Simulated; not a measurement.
# Cu2La2Se2O2, PBE: a self-consistent calculation at fixed positions

Program: an electronic-structure code (development build), plane waves with its own PAW datasets. The cell is strained, with displaced atoms. It was generated, and needn't be a real material.

## Input

Lengths are in Å, energies in eV and positions fractional. Keys for the starting density, mixing and convergence are left out.

```yaml
crystal:
  lattice:
    - [3.962616, 0.012264, 0.140074]
    - [0.012264, 4.103824, -0.00705]
    - [0.30299, -0.01525, 8.965104]
  atoms:
    - { symbol: Cu, position: [0.236024, 0.766065, 0.500084] }
    - { symbol: Cu, position: [0.781704, 0.288135, 0.495082] }
    - { symbol: La, position: [0.261732, 0.210942, 0.138491] }
    - { symbol: La, position: [0.757347, 0.762246, 0.843279] }
    - { symbol: Se, position: [0.245202, 0.215983, 0.660033] }
    - { symbol: Se, position: [0.778933, 0.71276, 0.314278] }
    - { symbol: O, position: [0.26008, 0.756623, 0.989624] }
    - { symbol: O, position: [0.747655, 0.260621, 0.98765] }
kpoints:
  mp_grid: { grid: [5, 5, 2], shift: [0.5, 0.0, 0.5] }
magnetization:
  spin_polarized: false
scf:
  occupations: { method: cold, width: 0.011 }
  lower_state_search: "off"
hamiltonian:
  pseudopotentials: { kind: paw }
  xc: pbe
basis:
  ecutwfc: 420
```

## Result

- Free energy: -37834.1857 eV per cell, -4729.2732 eV per atom (its zero depends on the PAW datasets)
- Energy extrapolated to zero smearing: -37834.1857 eV per cell
- Valence electrons: 104
- k-points at the start of the run: 25
- Spin: not polarised

Electrons near each atom are the smooth valence density's integral over a sphere (radii in Å: Cu 1.40, La 1.40, Se 1.40, O 0.95). The spheres may overlap, only waves up to 11 Å⁻¹ are summed, and the values aren't ionic charges.

| Atom | Electrons |
|---|---|
| Cu 1 | 18.53 |
| Cu 2 | 18.54 |
| La 3 | 8.29 |
| La 4 | 8.28 |
| Se 5 | 15.21 |
| Se 6 | 15.16 |
| O 7 | 5.69 |
| O 8 | 5.68 |

Long-wave Fourier components of the smooth valence density, as its integral over the cell times exp(-iG·r), in electrons:

| h k l | d, Å | Re | Im |
|---|---|---|---|
| 0 0 1 | 8.949 | -27.6 | -0.21 |
| 0 0 2 | 4.474 | 25.5 | -0.28 |
| 0 1 0 | 4.104 | -0.65 | 0.51 |
| 1 0 0 | 3.956 | 6.76 | -0.43 |
| 0 1 -1 | 3.736 | -9.28 | -3.36 |
| 0 1 1 | 3.725 | 15.0 | 5.25 |
| 1 0 1 | 3.714 | 7.08 | 0.26 |
| 1 0 -1 | 3.529 | -19.2 | 2.90 |
| 1 0 2 | 3.071 | -24.6 | -2.25 |
| 0 1 -2 | 3.030 | 22.5 | 1.52 |
| 0 1 2 | 3.019 | -25.6 | -8.16 |
| 0 0 3 | 2.983 | -6.55 | 4.54 |
| 1 0 -2 | 2.867 | 27.3 | -5.40 |
| 1 1 0 | 2.857 | 7.83 | -10.3 |

This state isn't known to be the ground state.
